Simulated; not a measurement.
# LaSi6, PBE: a self-consistent calculation at fixed positions

Program: an electronic-structure code (development build), plane waves with its own PAW datasets. The cell is a known structure type with other elements put in, then strained and with its atoms displaced. It was generated, and needn't be a real material.

## Input

Lengths are in Å, energies in eV and positions fractional. Keys for the starting density, mixing and convergence are left out.

```yaml
crystal:
  lattice:
    - [4.909495, 0.00745, 0.027901]
    - [0.00745, 5.056215, 0.001048]
    - [0.027901, 0.001048, 5.133611]
  atoms:
    - { symbol: La, position: [0.000654, 0.985174, 0.987193] }
    - { symbol: Si, position: [0.512043, 0.47679, 0.195595] }
    - { symbol: Si, position: [0.48459, 0.480452, 0.793316] }
    - { symbol: Si, position: [0.218865, 0.489494, 0.4945] }
    - { symbol: Si, position: [0.791183, 0.504979, 0.490202] }
    - { symbol: Si, position: [0.505369, 0.200006, 0.517586] }
    - { symbol: Si, position: [0.476425, 0.796646, 0.526301] }
kpoints:
  mp_grid: { grid: [4, 4, 4], shift: [0.0, 0.0, 0.0] }
magnetization:
  spin_polarized: false
scf:
  occupations: { method: gaussian, width: 0.0529 }
  lower_state_search: "off"
hamiltonian:
  pseudopotentials: { kind: paw }
  xc: pbe
basis:
  ecutwfc: 420
```

## Result

- Free energy: -10052.9729 eV per cell, -1436.1390 eV per atom (its zero depends on the PAW datasets)
- Energy extrapolated to zero smearing: -10052.9703 eV per cell
- Valence electrons: 35
- k-points at the start of the run: 36
- Spin: not polarised

Electrons near each atom are the smooth valence density's integral over a sphere (radii in Å: La 1.40, Si 1.40). The spheres may overlap, only waves up to 11 Å⁻¹ are summed, and the values aren't ionic charges.

| Atom | Electrons |
|---|---|
| La 1 | 8.10 |
| Si 2 | 4.54 |
| Si 3 | 4.86 |
| Si 4 | 4.98 |
| Si 5 | 4.70 |
| Si 6 | 4.89 |
| Si 7 | 4.64 |

Long-wave Fourier components of the smooth valence density, as its integral over the cell times exp(-iG·r), in electrons:

| h k l | d, Å | Re | Im |
|---|---|---|---|
| 0 0 1 | 5.133 | -1.60 | 1.16 |
| 0 1 0 | 5.056 | -1.60 | -0.10 |
| 1 0 0 | 4.909 | -1.93 | -0.43 |
| 0 1 1 | 3.603 | 6.40 | 1.10 |
| 0 1 -1 | 3.602 | 6.72 | -0.28 |
| 1 0 1 | 3.568 | 7.09 | 0.08 |
| 1 0 -1 | 3.528 | 6.19 | 0.34 |
| 1 1 0 | 3.527 | 6.72 | 0.93 |
| 1 -1 0 | 3.517 | 6.41 | -0.94 |
| 1 1 1 | 2.918 | 5.00 | 0.69 |
| 1 -1 1 | 2.912 | 5.04 | -0.14 |
| 1 1 -1 | 2.896 | 5.19 | 0.09 |
| 1 -1 -1 | 2.891 | 5.41 | -0.67 |
| 0 0 2 | 2.567 | 4.66 | 0.14 |

This state isn't known to be the ground state.
